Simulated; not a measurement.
# K2OsBr6, r2SCAN: a self-consistent calculation at fixed positions

Program: an electronic-structure code (development build), plane waves with its own PAW datasets. The cell is disordered. It was generated, and needn't be a real material.

## Input

Lengths are in Å, energies in eV and positions fractional. Keys for the starting density, mixing and convergence are left out.

```yaml
crystal:
  lattice:
    - [6.24508, -0.929443, 0.845856]
    - [2.248064, 6.599217, 0.069036]
    - [-0.498741, -0.016695, 7.11884]
  atoms:
    - { symbol: K, position: [0.364115, 0.146797, 0.049936] }
    - { symbol: K, position: [0.285618, 0.670878, 0.327587] }
    - { symbol: Os, position: [0.989212, 0.005226, 0.694025] }
    - { symbol: Br, position: [0.818739, 0.471832, 0.391927] }
    - { symbol: Br, position: [0.730208, 0.91739, 0.361494] }
    - { symbol: Br, position: [0.403656, 0.667445, 0.807716] }
    - { symbol: Br, position: [0.864006, 0.728647, 0.994477] }
    - { symbol: Br, position: [0.829003, 0.32147, 0.005909] }
    - { symbol: Br, position: [0.108988, 0.413938, 0.695476] }
kpoints:
  mp_grid: { grid: [3, 3, 3], shift: [0.0, 0.0, 0.0] }
magnetization:
  spin_polarized: false
scf:
  occupations: { method: fermi_dirac }
  lower_state_search: "off"
hamiltonian:
  pseudopotentials: { kind: paw }
  xc: r2scan
basis:
  ecutwfc: 500
```

## Result

- Free energy: -31237.7484 eV per cell, -3470.8609 eV per atom (its zero depends on the PAW datasets)
- Energy extrapolated to zero smearing: -31237.5689 eV per cell
- Valence electrons: 76
- k-points at the start of the run: 14
- Spin: not polarised

Electrons near each atom are the smooth valence density's integral over a sphere (radii in Å: K 1.40, Os 1.40, Br 1.40). The spheres may overlap, only waves up to 11 Å⁻¹ are summed, and the values aren't ionic charges.

| Atom | Electrons |
|---|---|
| K 1 | 7.79 |
| K 2 | 7.79 |
| Os 3 | 14.08 |
| Br 4 | 5.97 |
| Br 5 | 5.96 |
| Br 6 | 5.96 |
| Br 7 | 5.95 |
| Br 8 | 5.96 |
| Br 9 | 5.96 |

Long-wave Fourier components of the smooth valence density, as the integral over the cell of the density times exp(-iG·r), in electrons:

| h k l | d, Å | Re | Im |
|---|---|---|---|
| 0 0 1 | 7.119 | 2.33 | 7.13 |
| 0 1 0 | 6.856 | 2.96 | 4.74 |
| 1 0 0 | 6.253 | 15.0 | 1.59 |
| 1 1 0 | 5.102 | 6.51 | -0.88 |
| 0 1 -1 | 5.006 | -3.42 | -12.8 |
| 0 1 1 | 4.873 | 3.23 | 1.04 |
| 1 0 1 | 4.865 | -1.81 | 12.6 |
| 1 0 -1 | 4.547 | -9.85 | -13.5 |
| 1 -1 0 | 4.253 | 3.84 | 5.37 |
| 1 1 1 | 4.218 | -6.03 | 8.18 |
| 1 1 -1 | 4.079 | -10.6 | -10.8 |
| 1 -1 1 | 3.757 | -6.39 | 2.66 |
| 0 0 2 | 3.559 | -4.47 | 2.15 |
| 1 -1 -1 | 3.554 | 4.59 | -22.0 |

This state isn't known to be the ground state.
